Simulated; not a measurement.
# Cl2H2Ca2, r2SCAN: a self-consistent calculation at fixed positions

Program: an electronic-structure code (development build), plane waves with its own PAW datasets. The cell matches entry 1534948 of the Crystallography Open Database, at 1.045 times its volume per atom.

## Input

Lengths are in Å, energies in eV and positions fractional. Keys for the starting density, mixing and convergence are left out.

```yaml
crystal:
  lattice:
    - [3.900583, 0.0, 0.0]
    - [0.0, 3.900583, 0.0]
    - [0.0, 0.0, 6.937639]
  atoms:
    - { symbol: Cl, position: [0.25, 0.25, 0.6495] }
    - { symbol: Cl, position: [0.75, 0.75, 0.3505] }
    - { symbol: H, position: [0.75, 0.25, 0.0] }
    - { symbol: H, position: [0.25, 0.75, 0.0] }
    - { symbol: Ca, position: [0.25, 0.25, 0.1949] }
    - { symbol: Ca, position: [0.75, 0.75, 0.8051] }
kpoints:
  mp_grid: { grid: [5, 5, 3], shift: [0.0, 0.0, 0.0] }
magnetization:
  spin_polarized: false
scf:
  occupations: { method: fermi_dirac }
  lower_state_search: "off"
hamiltonian:
  pseudopotentials: { kind: paw }
  xc: r2scan
basis:
  ecutwfc: 500
```

## Result

- Free energy: -5852.7077 eV per cell, -975.4513 eV per atom (its zero depends on the PAW datasets)
- Energy extrapolated to zero smearing: -5852.7077 eV per cell
- Valence electrons: 36
- k-points at the start of the run: 12
- Spin: not polarised

Electrons near each atom are the smooth valence density's integral over a sphere (radii in Å: Cl 1.28, H 0.66, Ca 1.40). The spheres may overlap, only waves up to 11 Å⁻¹ are summed, and the values aren't ionic charges.

| Atom | Electrons |
|---|---|
| Cl 1 | 6.26 |
| Cl 2 | 6.26 |
| H 3 | 0.67 |
| H 4 | 0.67 |
| Ca 5 | 8.34 |
| Ca 6 | 8.34 |

Long-wave Fourier components of the smooth valence density, as its integral over the cell times exp(-iG·r), in electrons:

| h k l | d, Å | Re | Im |
|---|---|---|---|
| 0 0 1 | 6.938 | 0.56 | 0.00 |
| 0 0 2 | 3.469 | -10.3 | 0.00 |
| 0 1 1 | 3.400 | -4.82 | 0.00 |
| 0 1 -1 | 3.400 | 4.82 | 0.00 |
| 1 0 1 | 3.400 | -4.82 | 0.00 |
| 1 0 -1 | 3.400 | 4.82 | 0.00 |
| 1 1 0 | 2.758 | -15.1 | 0.00 |
| 1 -1 0 | 2.758 | 15.1 | 0.00 |
| 0 1 2 | 2.592 | -11.6 | 0.00 |
| 0 1 -2 | 2.592 | 11.6 | 0.00 |
| 1 0 2 | 2.592 | -11.6 | 0.00 |
| 1 0 -2 | 2.592 | 11.6 | 0.00 |
| 1 1 1 | 2.563 | 1.33 | 0.00 |
| 1 1 -1 | 2.563 | 1.33 | 0.00 |

This state isn't known to be the ground state.
